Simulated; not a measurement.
# Ba2Ti2O6, r2SCAN: a self-consistent calculation at fixed positions

Program: an electronic-structure code (development build), plane waves with its own PAW datasets. The cell matches entry 9014645 of the Crystallography Open Database, at 1.033 times its volume per atom.

## Input

Lengths are in Å, energies in eV and positions fractional. Keys for the starting density, mixing and convergence are left out.

```yaml
crystal:
  lattice:
    - [-4.02922242, -2.86802185, 2.87636235]
    - [-4.02922242, 2.86802185, -2.87636235]
    - [0.0, 2.86802185, 2.87636235]
  atoms:
    - { symbol: Ba, position: [0.0, 0.0, 0.0] }
    - { symbol: Ba, position: [0.5, 0.5, 0.0] }
    - { symbol: Ti, position: [0.0062, 0.4938, 0.5124] }
    - { symbol: Ti, position: [0.5062, 0.9938, 0.5124] }
    - { symbol: O, position: [0.2437, 0.7563, 0.4874] }
    - { symbol: O, position: [0.7437, 0.2563, 0.4874] }
    - { symbol: O, position: [0.24592, 0.25408, 0.50524] }
    - { symbol: O, position: [0.74592, 0.75408, 0.50524] }
    - { symbol: O, position: [0.00262, 0.49738, 0.99184] }
    - { symbol: O, position: [0.50262, 0.99738, 0.99184] }
kpoints:
  mp_grid: { grid: [3, 3, 5], shift: [0.0, 0.0, 0.0] }
magnetization:
  spin_polarized: false
scf:
  occupations: { method: cold, width: 0.0241 }
hamiltonian:
  pseudopotentials: { kind: paw }
  xc: r2scan
basis:
  ecutwfc: 500
```

## Result

- Free energy: -20367.4885 eV per cell, -2036.7488 eV per atom (its zero depends on the PAW datasets)
- Energy extrapolated to zero smearing: -20367.4885 eV per cell
- Valence electrons: 80
- k-points at the start of the run: 16
- Spin: not polarised

Electrons near each atom are the smooth valence density's integral over a sphere (radii in Å: Ba 1.40, Ti 1.40, O 0.95). The spheres may overlap, only waves up to 11 Å⁻¹ are summed, and the values aren't ionic charges.

| Atom | Electrons |
|---|---|
| Ba 1 | 7.41 |
| Ba 2 | 7.41 |
| Ti 3 | 11.50 |
| Ti 4 | 11.50 |
| O 5 | 5.72 |
| O 6 | 5.72 |
| O 7 | 5.72 |
| O 8 | 5.72 |
| O 9 | 5.72 |
| O 10 | 5.72 |

Long-wave Fourier components of the smooth valence density, as its integral over the cell times exp(-iG·r), in electrons:

| h k l | d, Å | Re | Im |
|---|---|---|---|
| 0 0 1 | 4.062 | -17.0 | 1.43 |
| 1 -1 0 | 4.062 | -17.0 | 1.43 |
| 1 1 0 | 4.029 | -17.0 | 0.00 |
| 1 -1 1 | 2.876 | 10.9 | -1.14 |
| 1 -1 -1 | 2.868 | 11.2 | 0.00 |
| 0 2 0 | 2.861 | 11.1 | 2.54 |
| 1 1 1 | 2.861 | 11.1 | -2.54 |
| 1 1 -1 | 2.861 | 11.1 | 2.54 |
| 2 0 0 | 2.861 | 11.1 | -2.54 |
| 0 2 -1 | 2.341 | 14.6 | -3.27 |
| 2 0 1 | 2.341 | 14.6 | 3.27 |
| 0 2 1 | 2.337 | 14.4 | 0.00 |
| 2 0 -1 | 2.337 | 14.4 | 0.00 |
| 0 0 2 | 2.031 | 30.1 | -0.26 |

This state isn't known to be the ground state.
